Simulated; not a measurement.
# I6Cu4Cs2, r2SCAN: a self-consistent calculation at fixed positions

Program: an electronic-structure code (development build), plane waves with its own PAW datasets. The cell is a slab in vacuum. It was generated, and needn't be a real material.

## Input

Lengths are in Å, energies in eV and positions fractional. Keys for the starting density, mixing and convergence are left out.

```yaml
crystal:
  lattice:
    - [10.163451, 0.0, 0.0]
    - [1.895179, -9.936748, 0.0]
    - [0.0, 0.0, 19.36420401]
  atoms:
    - { symbol: I, position: [0.06628, 0.841767, 0.56104573] }
    - { symbol: I, position: [0.214587, 0.445836, 0.44043032] }
    - { symbol: I, position: [0.689412, 0.918338, 0.45933178] }
    - { symbol: I, position: [0.613938, 0.373139, 0.52180049] }
    - { symbol: I, position: [0.951317, 0.176833, 0.44867661] }
    - { symbol: I, position: [0.320529, 0.105965, 0.54671042] }
    - { symbol: Cu, position: [0.067395, 0.075704, 0.55009335] }
    - { symbol: Cu, position: [0.352738, 0.371468, 0.54440581] }
    - { symbol: Cu, position: [0.181002, 0.216093, 0.43895427] }
    - { symbol: Cu, position: [0.92007, 0.938024, 0.46053872] }
    - { symbol: Cs, position: [0.380476, 0.755809, 0.44553219] }
    - { symbol: Cs, position: [0.882665, 0.539921, 0.54794047] }
kpoints:
  mp_grid: { grid: [2, 2, 1], shift: [0.0, 0.5, 0.0] }
magnetization:
  spin_polarized: false
scf:
  occupations: { method: cold, width: 0.0788 }
  lower_state_search: "off"
hamiltonian:
  pseudopotentials: { kind: paw }
  xc: r2scan
efield:
  axis: 3
  dipole_correction: true
basis:
  ecutwfc: 500
```

## Result

- Free energy: -83069.9157 eV per cell, -6922.4930 eV per atom (its zero depends on the PAW datasets)
- Energy extrapolated to zero smearing: -83069.9157 eV per cell
- Valence electrons: 196
- k-points at the start of the run: 2
- Spin: not polarised

Electrons near each atom are the smooth valence density's integral over a sphere (radii in Å: I 1.40, Cu 1.40, Cs 1.40). The spheres may overlap, only waves up to 11 Å⁻¹ are summed, and the values aren't ionic charges.

| Atom | Electrons |
|---|---|
| I 1 | 15.23 |
| I 2 | 15.22 |
| I 3 | 15.17 |
| I 4 | 15.11 |
| I 5 | 15.26 |
| I 6 | 15.15 |
| Cu 7 | 18.63 |
| Cu 8 | 18.28 |
| Cu 9 | 18.57 |
| Cu 10 | 18.60 |
| Cs 11 | 6.67 |
| Cs 12 | 6.68 |

Long-wave Fourier components of the smooth valence density, as its integral over the cell times exp(-iG·r), in electrons:

| h k l | d, Å | Re | Im |
|---|---|---|---|
| 0 0 1 | 19.364 | -184 | -3.26 |
| 1 0 0 | 9.983 | 38.1 | -36.4 |
| 0 1 0 | 9.937 | 33.6 | -43.0 |
| 0 0 2 | 9.682 | 152 | 5.53 |
| 1 0 1 | 8.874 | -31.0 | 28.8 |
| 1 0 -1 | 8.874 | -38.8 | 36.8 |
| 0 1 1 | 8.841 | -33.6 | 39.7 |
| 0 1 -1 | 8.841 | -29.8 | 41.9 |
| 1 1 0 | 7.813 | 8.62 | 12.9 |
| 1 1 1 | 7.245 | -8.27 | -4.98 |
| 1 1 -1 | 7.245 | -9.21 | -20.3 |
| 1 0 2 | 6.950 | 18.2 | -15.1 |
| 1 0 -2 | 6.950 | 34.1 | -31.1 |
| 0 1 2 | 6.935 | 29.0 | -31.8 |

This state isn't known to be the ground state.
